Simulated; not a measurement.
# In2ZnS4, PBE: a self-consistent calculation at fixed positions

Program: an electronic-structure code (development build), plane waves with its own PAW datasets. The cell is a known structure type with other elements put in, then strained and with its atoms displaced. It was generated, and needn't be a real material.

## Input

Lengths are in Å, energies in eV and positions fractional. Keys for the starting density, mixing and convergence are left out.

```yaml
crystal:
  lattice:
    - [0.003083, 5.408563, 0.007532]
    - [5.385572, 0.003083, 0.024771]
    - [2.669565, 2.698294, -5.407886]
  atoms:
    - { symbol: In, position: [0.513535, 0.514829, 0.984882] }
    - { symbol: In, position: [0.76323, 0.264482, 0.502021] }
    - { symbol: Zn, position: [0.00191, 0.006035, 0.987267] }
    - { symbol: S, position: [0.375762, 0.383577, 0.745028] }
    - { symbol: S, position: [0.618151, 0.124456, 0.224436] }
    - { symbol: S, position: [0.890498, 0.835802, 0.753712] }
    - { symbol: S, position: [0.12993, 0.624238, 0.242586] }
kpoints:
  mp_grid: { grid: [4, 4, 4], shift: [0.0, 0.0, 0.0] }
magnetization:
  spin_polarized: false
scf:
  occupations: { method: cold, width: 0.1698 }
  lower_state_search: "off"
hamiltonian:
  pseudopotentials: { kind: paw }
  xc: pbe
basis:
  ecutwfc: 420
```

## Result

- Free energy: -18125.9244 eV per cell, -2589.4178 eV per atom (its zero depends on the PAW datasets)
- Energy extrapolated to zero smearing: -18125.9244 eV per cell
- Valence electrons: 62
- k-points at the start of the run: 36
- Spin: not polarised

Electrons near each atom are the smooth valence density's integral over a sphere (radii in Å: In 1.40, Zn 1.40, S 1.32). The spheres may overlap, only waves up to 11 Å⁻¹ are summed, and the values aren't ionic charges.

| Atom | Electrons |
|---|---|
| In 1 | 12.02 |
| In 2 | 11.67 |
| Zn 3 | 11.43 |
| S 4 | 5.51 |
| S 5 | 5.45 |
| S 6 | 5.52 |
| S 7 | 5.54 |

Long-wave Fourier components of the smooth valence density, as its integral over the cell times exp(-iG·r), in electrons:

| h k l | d, Å | Re | Im |
|---|---|---|---|
| 0 0 1 | 5.424 | 11.3 | 1.98 |
| 1 0 0 | 4.846 | 0.94 | 10.2 |
| 0 1 0 | 4.841 | -1.85 | -8.63 |
| 1 0 1 | 4.835 | -1.11 | -8.43 |
| 0 1 1 | 4.806 | 0.78 | 9.20 |
| 1 1 1 | 3.818 | 9.33 | 1.67 |
| 1 -1 0 | 3.814 | 9.04 | -0.82 |
| 1 1 0 | 3.135 | 23.7 | 8.33 |
| 1 -1 1 | 3.127 | 24.3 | 12.9 |
| 1 -1 -1 | 3.113 | 22.7 | -12.2 |
| 1 1 2 | 3.110 | 25.4 | -11.6 |
| 0 1 -1 | 3.015 | 2.35 | 8.28 |
| 1 0 -1 | 3.010 | 0.35 | -6.72 |
| 1 0 2 | 3.002 | 1.74 | 8.89 |

This state isn't known to be the ground state.
